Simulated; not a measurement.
# Pb2CrCu, PBE: a self-consistent calculation at fixed positions

Program: an electronic-structure code (development build), plane waves with its own PAW datasets. The cell is a known structure type with other elements put in, at an estimated volume. It was generated, and needn't be a real material.

## Input

Lengths are in Å, energies in eV and positions fractional. Keys for the starting density, mixing and convergence are left out.

```yaml
crystal:
  lattice:
    - [3.81625792, 0.0, 0.0]
    - [-1.90812946, 3.30497706, 0.0]
    - [-1.90812946, 1.10165902, 6.70302521]
  atoms:
    - { symbol: Pb, position: [0.261, 0.739, 0.783] }
    - { symbol: Cr, position: [0.0, 0.0, 0.0], spin: 3, spin_axis: [1.0, 0.0, 0.0] }
    - { symbol: Cu, position: [0.144, 0.856, 0.432], spin: 1, spin_axis: [1.0, 0.0, 0.0] }
    - { symbol: Pb, position: [0.739, 0.261, 0.217] }
kpoints:
  mp_grid: { grid: [6, 6, 3], shift: [0.0, 0.0, 0.5] }
magnetization:
  noncollinear: true
  spin_orbit: false
  spin_spiral: { q: [0.0, 0.0, 0.0] }
scf:
  occupations: { method: gaussian, width: 0.0169 }
hamiltonian:
  pseudopotentials: { kind: paw }
  xc: pbe
basis:
  ecutwfc: 420
```

## Result

- Free energy: -33812.1507 eV per cell, -8453.0377 eV per atom (its zero depends on the PAW datasets)
- Energy extrapolated to zero smearing: -33812.1506 eV per cell
- Valence electrons: 61
- k-points at the start of the run: 34
- Spin: spinor wavefunctions

Electrons near each atom are the smooth valence density's integral over a sphere (radii in Å: Pb 1.40, Cr 1.40, Cu 1.40). The spheres may overlap, only waves up to 11 Å⁻¹ are summed, and the values aren't ionic charges. The spin moments are the program's own, under a smooth weight round each atom that overlaps its neighbours', so an atom can show some of a neighbour's spin and they needn't add up to the total. Each is in the spiral's frame at its atom.

| Atom | Electrons | Spin moment (x, y, z), μB |
|---|---|---|
| Pb 1 | 12.27 | 0.01, 0.00, 0.00 |
| Cr 2 | 13.53 | 2.40, 0.00, 0.00 |
| Cu 3 | 18.71 | -0.01, 0.00, 0.00 |
| Pb 4 | 12.32 | -0.01, 0.00, 0.00 |

Long-wave Fourier components of the smooth valence density, as its integral over the cell times exp(-iG·r), in electrons:

| h k l | d, Å | Re | Im |
|---|---|---|---|
| 0 0 1 | 6.703 | 1.47 | -7.38 |
| 0 0 2 | 3.352 | 4.87 | 11.4 |
| 1 -1 -1 | 3.261 | 18.1 | 11.9 |
| 1 0 0 | 3.261 | 18.1 | -11.9 |
| 0 1 0 | 3.261 | 18.1 | 11.9 |
| 1 0 -1 | 3.140 | -9.31 | 14.4 |
| 1 -1 0 | 3.140 | -9.31 | -14.4 |
| 0 1 1 | 3.140 | -9.31 | -14.4 |
| 0 1 -1 | 2.762 | 9.55 | -6.42 |
| 1 0 1 | 2.762 | 9.55 | 6.42 |
| 1 -1 -2 | 2.762 | 9.54 | -6.42 |
| 1 0 -2 | 2.553 | 1.64 | -13.1 |
| 1 -1 1 | 2.553 | 1.64 | 13.1 |
| 0 1 2 | 2.553 | 1.64 | 13.1 |

This state isn't known to be the ground state.
